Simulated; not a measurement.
# Sr4F4Se4, PBE: a self-consistent calculation at fixed positions

Program: an electronic-structure code (development build), plane waves with its own PAW datasets. The cell is disordered. It was generated, and needn't be a real material.

## Input

Lengths are in Å, energies in eV and positions fractional. Keys for the starting density, mixing and convergence are left out.

```yaml
crystal:
  lattice:
    - [6.674584, 0.192951, -0.008093]
    - [0.251141, 6.491619, 0.343903]
    - [0.084534, -0.749258, 6.955833]
  atoms:
    - { symbol: Sr, position: [0.479183, 0.570756, 0.917115] }
    - { symbol: Sr, position: [0.257946, 0.04957, 0.708298] }
    - { symbol: F, position: [0.095933, 0.416013, 0.93155] }
    - { symbol: F, position: [0.031685, 0.939766, 0.384979] }
    - { symbol: Se, position: [0.723983, 0.048212, 0.577431] }
    - { symbol: Se, position: [0.161328, 0.145379, 0.160396] }
    - { symbol: Se, position: [0.989289, 0.671273, 0.160169] }
    - { symbol: Se, position: [0.491661, 0.664739, 0.37559] }
    - { symbol: F, position: [0.956592, 0.80732, 0.86198] }
    - { symbol: F, position: [0.403426, 0.299095, 0.344105] }
    - { symbol: Sr, position: [0.913189, 0.49332, 0.575227] }
    - { symbol: Sr, position: [0.684616, 0.066884, 0.089451] }
kpoints:
  mp_grid: { grid: [3, 3, 3], shift: [0.5, 0.0, 0.0] }
magnetization:
  spin_polarized: false
scf:
  occupations: { method: fermi_dirac }
  lower_state_search: "off"
hamiltonian:
  pseudopotentials: { kind: paw }
  xc: pbe
basis:
  ecutwfc: 420
```

## Result

- Free energy: -39291.2226 eV per cell, -3274.2685 eV per atom (its zero depends on the PAW datasets)
- Energy extrapolated to zero smearing: -39291.1030 eV per cell
- Valence electrons: 132
- k-points at the start of the run: 14
- Spin: not polarised

Electrons near each atom are the smooth valence density's integral over a sphere (radii in Å: Sr 1.40, F 0.96, Se 1.40). The spheres may overlap, only waves up to 11 Å⁻¹ are summed, and the values aren't ionic charges.

| Atom | Electrons |
|---|---|
| Sr 1 | 7.94 |
| Sr 2 | 7.94 |
| F 3 | 6.63 |
| F 4 | 6.62 |
| Se 5 | 14.83 |
| Se 6 | 14.72 |
| Se 7 | 14.72 |
| Se 8 | 14.77 |
| F 9 | 6.64 |
| F 10 | 6.59 |
| Sr 11 | 7.95 |
| Sr 12 | 7.96 |

Long-wave Fourier components of the smooth valence density, as its integral over the cell times exp(-iG·r), in electrons:

| h k l | d, Å | Re | Im |
|---|---|---|---|
| 0 0 1 | 6.986 | -1.63 | -19.3 |
| 1 0 0 | 6.662 | 13.6 | -2.28 |
| 0 1 0 | 6.481 | 9.16 | 5.88 |
| 0 1 -1 | 4.886 | -11.8 | -4.02 |
| 1 0 1 | 4.849 | 5.80 | -14.5 |
| 1 1 0 | 4.811 | -5.46 | 9.72 |
| 1 0 -1 | 4.794 | 27.3 | -11.9 |
| 0 1 1 | 4.627 | -4.36 | 3.01 |
| 1 -1 0 | 4.495 | 15.8 | 1.96 |
| 1 1 -1 | 4.024 | -8.63 | 4.87 |
| 1 1 1 | 3.904 | -14.0 | 3.14 |
| 1 -1 1 | 3.861 | -1.37 | -22.6 |
| 1 -1 -1 | 3.704 | 7.53 | 6.53 |
| 0 0 2 | 3.493 | 1.46 | -5.20 |

This state isn't known to be the ground state.
